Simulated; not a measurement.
# ZrSi12, r2SCAN: a self-consistent calculation at fixed positions

Program: an electronic-structure code (development build), plane waves with its own PAW datasets. The cell is a known structure type with other elements put in, at an estimated volume. It was generated, and needn't be a real material.

## Input

Lengths are in Å, energies in eV and positions fractional. Keys for the starting density, mixing and convergence are left out.

```yaml
crystal:
  lattice:
    - [0.0, 4.715621, 4.715621]
    - [4.715621, 0.0, 4.715621]
    - [4.715621, 4.715621, 0.0]
  atoms:
    - { symbol: Zr, position: [0.0, 0.0, 0.0] }
    - { symbol: Si, position: [0.83962, 0.5, 0.5] }
    - { symbol: Si, position: [0.83962, 0.5, 0.16038] }
    - { symbol: Si, position: [0.5, 0.83962, 0.16038] }
    - { symbol: Si, position: [0.5, 0.83962, 0.5] }
    - { symbol: Si, position: [0.16038, 0.5, 0.5] }
    - { symbol: Si, position: [0.5, 0.16038, 0.5] }
    - { symbol: Si, position: [0.5, 0.16038, 0.83962] }
    - { symbol: Si, position: [0.16038, 0.5, 0.83962] }
    - { symbol: Si, position: [0.16038, 0.83962, 0.5] }
    - { symbol: Si, position: [0.5, 0.5, 0.83962] }
    - { symbol: Si, position: [0.5, 0.5, 0.16038] }
    - { symbol: Si, position: [0.83962, 0.16038, 0.5] }
kpoints:
  mp_grid: { grid: [4, 4, 4], shift: [0.0, 0.0, 0.0] }
magnetization:
  spin_polarized: false
scf:
  occupations: { method: fermi_dirac }
  lower_state_search: "off"
hamiltonian:
  pseudopotentials: { kind: paw }
  xc: r2scan
basis:
  ecutwfc: 500
```

## Result

- Free energy: -11849.3610 eV per cell, -911.4893 eV per atom (its zero depends on the PAW datasets)
- Energy extrapolated to zero smearing: -11849.2277 eV per cell
- Valence electrons: 60
- k-points at the start of the run: 8
- Spin: not polarised

Electrons near each atom are the smooth valence density's integral over a sphere (radii in Å: Zr 1.40, Si 1.40). The spheres may overlap, only waves up to 11 Å⁻¹ are summed, and the values aren't ionic charges.

| Atom | Electrons |
|---|---|
| Zr 1 | 9.62 |
| Si 2 | 4.15 |
| Si 3 | 4.15 |
| Si 4 | 4.15 |
| Si 5 | 4.15 |
| Si 6 | 4.15 |
| Si 7 | 4.15 |
| Si 8 | 4.15 |
| Si 9 | 4.15 |
| Si 10 | 4.15 |
| Si 11 | 4.15 |
| Si 12 | 4.15 |
| Si 13 | 4.15 |

Long-wave Fourier components of the smooth valence density, as its integral over the cell times exp(-iG·r), in electrons:

| h k l | d, Å | Re | Im |
|---|---|---|---|
| 0 0 1 | 5.445 | 1.55 | 0.00 |
| 0 1 0 | 5.445 | 1.55 | 0.00 |
| 1 0 0 | 5.445 | 1.55 | 0.00 |
| 1 1 1 | 5.445 | 1.55 | 0.00 |
| 0 1 1 | 4.716 | 7.81 | 0.00 |
| 1 0 1 | 4.716 | 7.81 | 0.00 |
| 1 1 0 | 4.716 | 7.81 | 0.00 |
| 0 1 -1 | 3.334 | 1.91 | 0.00 |
| 1 0 -1 | 3.334 | 1.91 | 0.00 |
| 1 1 2 | 3.334 | 1.91 | 0.00 |
| 1 2 1 | 3.334 | 1.91 | 0.00 |
| 1 -1 0 | 3.334 | 1.91 | 0.00 |
| 2 1 1 | 3.334 | 1.91 | 0.00 |
| 0 1 2 | 2.844 | 8.14 | 0.00 |

This state isn't known to be the ground state.
